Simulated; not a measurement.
# NdSn3, PBE: a self-consistent calculation at fixed positions

Program: an electronic-structure code (development build), plane waves with its own PAW datasets. The cell is disordered. It was generated, and needn't be a real material.

## Input

Lengths are in Å, energies in eV and positions fractional. Keys for the starting density, mixing and convergence are left out.

```yaml
crystal:
  lattice:
    - [4.918761, 1.039529, -0.32868]
    - [-0.205235, 5.69753, 0.568862]
    - [-0.063083, -1.46431, 3.512851]
  atoms:
    - { symbol: Nd, position: [0.874345, 0.199547, 0.638789] }
    - { symbol: Sn, position: [0.86001, 0.756597, 0.944261] }
    - { symbol: Sn, position: [0.355482, 0.97259, 0.155647] }
    - { symbol: Sn, position: [0.269144, 0.620249, 0.484541] }
kpoints:
  mp_grid: { grid: [4, 4, 5], shift: [0.0, 0.5, 0.5] }
magnetization:
  spin_polarized: false
scf:
  occupations: { method: fermi_dirac }
  lower_state_search: "off"
hamiltonian:
  pseudopotentials: { kind: paw }
  xc: pbe
basis:
  ecutwfc: 420
```

## Result

- Free energy: -25401.6703 eV per cell, -6350.4176 eV per atom (its zero depends on the PAW datasets)
- Energy extrapolated to zero smearing: -25401.3572 eV per cell
- Valence electrons: 56
- k-points at the start of the run: 40
- Spin: not polarised

Electrons near each atom are the smooth valence density's integral over a sphere (radii in Å: Nd 1.40, Sn 1.40). The spheres may overlap, only waves up to 11 Å⁻¹ are summed, and the values aren't ionic charges.

| Atom | Electrons |
|---|---|
| Nd 1 | 11.64 |
| Sn 2 | 12.53 |
| Sn 3 | 12.48 |
| Sn 4 | 12.40 |

Long-wave Fourier components of the smooth valence density, as the integral over the cell of the density times exp(-iG·r), in electrons:

| h k l | d, Å | Re | Im |
|---|---|---|---|
| 0 1 0 | 5.439 | 6.84 | 11.3 |
| 1 0 0 | 4.937 | 6.13 | -4.04 |
| 1 1 0 | 3.908 | 3.27 | 0.38 |
| 0 0 1 | 3.618 | -0.46 | 0.64 |
| 0 1 -1 | 3.480 | 6.13 | 12.9 |
| 1 -1 0 | 3.447 | -8.25 | 2.57 |
| 1 1 -1 | 3.140 | -13.4 | -7.50 |
| 1 0 -1 | 3.092 | 12.3 | -2.35 |
| 1 0 1 | 2.771 | -10.7 | 15.8 |
| 0 2 0 | 2.720 | -4.36 | -7.80 |
| 0 1 1 | 2.694 | 11.6 | 1.92 |
| 1 -1 1 | 2.619 | 2.65 | -10.8 |
| 0 2 -1 | 2.529 | -3.91 | 21.5 |
| 1 2 0 | 2.519 | -14.5 | -16.0 |

This state isn't known to be the ground state. Spin polarisation was switched off, and a magnetic state may lie much lower.
